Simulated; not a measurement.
# PdLi2O2, PBE with spin-orbit coupling: a self-consistent calculation at fixed positions

Program: an electronic-structure code (development build), plane waves with its own PAW datasets. The cell is strained, with displaced atoms. It was generated, and needn't be a real material.

## Input

Lengths are in Å, energies in eV and positions fractional. Keys for the starting density, mixing and convergence are left out.

```yaml
crystal:
  lattice:
    - [-0.012466, 2.969797, -0.006644]
    - [3.918986, -0.015671, 0.044937]
    - [1.897065, 1.487508, -4.779404]
  atoms:
    - { symbol: Pd, position: [0.020159, 0.000108, 0.993698], spin: 1, spin_axis: [0.3544, 0.27788, -0.89285] }
    - { symbol: Li, position: [0.28837, 0.280782, 0.430998] }
    - { symbol: Li, position: [0.73306, 0.718156, 0.559542] }
    - { symbol: O, position: [0.632299, 0.108031, 0.726135] }
    - { symbol: O, position: [0.356182, 0.834663, 0.296914] }
kpoints:
  mp_grid: { grid: [6, 5, 4], shift: [0.0, 0.0, 0.0] }
magnetization:
  noncollinear: true
  spin_orbit: true
scf:
  occupations: { method: fermi_dirac }
hamiltonian:
  pseudopotentials: { kind: paw_fr }
  xc: pbe
basis:
  ecutwfc: 420
```

## Result

- Free energy: -8520.6994 eV per cell, -1704.1399 eV per atom (its zero depends on the PAW datasets)
- Energy extrapolated to zero smearing: -8520.6993 eV per cell
- Valence electrons: 36
- k-points at the start of the run: 120
- Spin: spinor wavefunctions, with every site's spin moment under 0.01 μB

Electrons near each atom are the smooth valence density's integral over a sphere (radii in Å: Pd 1.40, Li 1.40, O 0.95). The spheres may overlap, only waves up to 11 Å⁻¹ are summed, and the values aren't ionic charges.

| Atom | Electrons |
|---|---|
| Pd 1 | 17.68 |
| Li 2 | 3.30 |
| Li 3 | 3.52 |
| O 4 | 5.72 |
| O 5 | 5.68 |

Long-wave Fourier components of the smooth valence density, as the integral over the cell of the density times exp(-iG·r), in electrons:

| h k l | d, Å | Re | Im |
|---|---|---|---|
| 0 0 1 | 4.798 | 8.22 | 0.62 |
| 0 1 0 | 3.657 | 18.7 | 1.19 |
| 0 1 1 | 3.598 | 18.0 | 1.08 |
| 1 0 1 | 2.840 | 5.10 | -0.74 |
| 1 0 0 | 2.833 | 4.84 | -1.57 |
| 0 1 -1 | 2.506 | 4.95 | -2.20 |
| 0 1 2 | 2.450 | 4.41 | 0.62 |
| 0 0 2 | 2.399 | 5.15 | 1.88 |
| 1 -1 0 | 2.376 | 5.20 | -0.33 |
| 1 1 1 | 2.357 | 5.22 | -1.99 |
| 1 0 2 | 2.181 | 16.6 | -1.08 |
| 1 0 -1 | 2.172 | 16.1 | -0.91 |
| 1 -1 1 | 2.144 | 6.74 | -0.90 |
| 1 1 0 | 2.125 | 6.18 | -0.61 |

This state isn't known to be the ground state.
